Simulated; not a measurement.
# Sc6Te2Os, PBE: a self-consistent calculation at fixed positions

Program: an electronic-structure code (development build), plane waves with its own PAW datasets. The cell is a crystal's, with a point defect. It was generated, and needn't be a real material.

## Input

Lengths are in Å, energies in eV and positions fractional. Keys for the starting density, mixing and convergence are left out.

```yaml
crystal:
  lattice:
    - [7.619956, -0.00396, -0.006255]
    - [-3.813407, 6.588893, 0.008962]
    - [-0.003169, 0.003413, 3.854369]
  atoms:
    - { symbol: Sc, position: [0.338873, 0.677096, 0.989986] }
    - { symbol: Te, position: [0.671611, 0.335656, 0.993229] }
    - { symbol: Os, position: [0.002771, 0.008176, 0.502289] }
    - { symbol: Sc, position: [0.61504, 0.006859, 0.499299] }
    - { symbol: Sc, position: [0.383963, 0.381909, 0.502338] }
    - { symbol: Sc, position: [0.00135, 0.613512, 0.5015] }
    - { symbol: Sc, position: [0.241181, 0.003639, 0.005645] }
    - { symbol: Sc, position: [0.758501, 0.760976, 0.004496] }
    - { symbol: Te, position: [0.009064, 0.246206, 0.008811] }
kpoints:
  mp_grid: { grid: [3, 3, 5], shift: [0.5, 0.5, 0.0] }
magnetization:
  spin_polarized: false
scf:
  occupations: { method: gaussian, width: 0.0895 }
  lower_state_search: "off"
hamiltonian:
  pseudopotentials: { kind: paw }
  xc: pbe
basis:
  ecutwfc: 420
```

## Result

- Free energy: -38162.1529 eV per cell, -4240.2392 eV per atom (its zero depends on the PAW datasets)
- Energy extrapolated to zero smearing: -38162.1339 eV per cell
- Valence electrons: 114
- k-points at the start of the run: 23
- Spin: not polarised

Electrons near each atom are the smooth valence density's integral over a sphere (radii in Å: Sc 1.40, Te 1.40, Os 1.40). The spheres may overlap, only waves up to 11 Å⁻¹ are summed, and the values aren't ionic charges.

| Atom | Electrons |
|---|---|
| Sc 1 | 9.67 |
| Te 2 | 14.31 |
| Os 3 | 15.11 |
| Sc 4 | 9.54 |
| Sc 5 | 9.55 |
| Sc 6 | 9.52 |
| Sc 7 | 9.76 |
| Sc 8 | 9.72 |
| Te 9 | 14.33 |

Long-wave Fourier components of the smooth valence density, as its integral over the cell times exp(-iG·r), in electrons:

| h k l | d, Å | Re | Im |
|---|---|---|---|
| 1 -1 0 | 6.599 | 8.23 | 0.86 |
| 1 0 0 | 6.593 | 12.8 | 2.99 |
| 0 1 0 | 6.587 | 8.65 | -9.33 |
| 0 0 1 | 3.854 | 11.3 | 0.16 |
| 2 -1 0 | 3.810 | 14.1 | -0.11 |
| 1 -2 0 | 3.806 | 9.78 | 4.78 |
| 1 1 0 | 3.803 | 12.0 | -2.06 |
| 1 -1 -1 | 3.332 | -7.50 | 0.83 |
| 0 1 1 | 3.329 | -7.76 | -5.90 |
| 1 0 -1 | 3.328 | -4.19 | 3.83 |
| 1 0 1 | 3.327 | -4.23 | 2.08 |
| 1 -1 1 | 3.325 | -6.69 | -0.15 |
| 0 1 -1 | 3.324 | -7.05 | -4.50 |
| 2 -2 0 | 3.300 | 1.48 | 4.10 |

This state isn't known to be the ground state.
